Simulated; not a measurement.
# Ti2Si2Sm2, PBE: a self-consistent calculation at fixed positions

Program: an electronic-structure code (development build), plane waves with its own PAW datasets. The cell is a known structure type with other elements put in, then strained and with its atoms displaced. It was generated, and needn't be a real material.

## Input

Lengths are in Å, energies in eV and positions fractional. Keys for the starting density, mixing and convergence are left out.

```yaml
crystal:
  lattice:
    - [6.0e-06, 3.943553, -2.2e-05]
    - [3.943549, 6.0e-06, 9.0e-06]
    - [1.971761, 1.971821, -7.493608]
  atoms:
    - { symbol: Ti, position: [0.488325, 0.991773, 0.002509] }
    - { symbol: Ti, position: [0.991951, 0.497427, 0.002396] }
    - { symbol: Si, position: [0.132688, 0.149658, 0.731218] }
    - { symbol: Si, position: [0.866867, 0.84777, 0.267218] }
    - { symbol: Sm, position: [0.319302, 0.326937, 0.350516] }
    - { symbol: Sm, position: [0.688948, 0.682367, 0.646485] }
kpoints:
  mp_grid: { grid: [5, 5, 3], shift: [0.5, 0.5, 0.0] }
magnetization:
  spin_polarized: false
scf:
  occupations: { method: fermi_dirac }
  lower_state_search: "off"
hamiltonian:
  pseudopotentials: { kind: paw }
  xc: pbe
basis:
  ecutwfc: 420
```

## Result

- Free energy: -22753.8799 eV per cell, -3792.3133 eV per atom (its zero depends on the PAW datasets)
- Energy extrapolated to zero smearing: -22753.1159 eV per cell
- Valence electrons: 64
- k-points at the start of the run: 38
- Spin: not polarised

Electrons near each atom are the smooth valence density's integral over a sphere (radii in Å: Ti 1.40, Si 1.40, Sm 1.40). The spheres may overlap, only waves up to 11 Å⁻¹ are summed, and the values aren't ionic charges.

| Atom | Electrons |
|---|---|
| Ti 1 | 10.91 |
| Ti 2 | 10.91 |
| Si 3 | 3.52 |
| Si 4 | 3.55 |
| Sm 5 | 13.88 |
| Sm 6 | 13.86 |

Long-wave Fourier components of the smooth valence density, as its integral over the cell times exp(-iG·r), in electrons:

| h k l | d, Å | Re | Im |
|---|---|---|---|
| 0 0 1 | 7.494 | 4.09 | -0.51 |
| 1 0 1 | 3.814 | -8.08 | 0.00 |
| 0 1 0 | 3.814 | -7.17 | 0.60 |
| 0 1 1 | 3.814 | -6.91 | 0.54 |
| 1 0 0 | 3.814 | -5.92 | 0.02 |
| 0 0 2 | 3.747 | 7.36 | -0.69 |
| 1 0 2 | 3.095 | 15.6 | -0.32 |
| 0 1 -1 | 3.095 | 15.3 | -0.42 |
| 0 1 2 | 3.095 | 15.7 | 0.04 |
| 1 0 -1 | 3.095 | 15.3 | -0.79 |
| 1 1 1 | 2.788 | 4.07 | -1.79 |
| 1 -1 0 | 2.788 | 4.05 | -0.34 |
| 1 1 2 | 2.613 | -20.9 | -0.56 |
| 1 -1 1 | 2.613 | -21.5 | -0.27 |

This state isn't known to be the ground state.
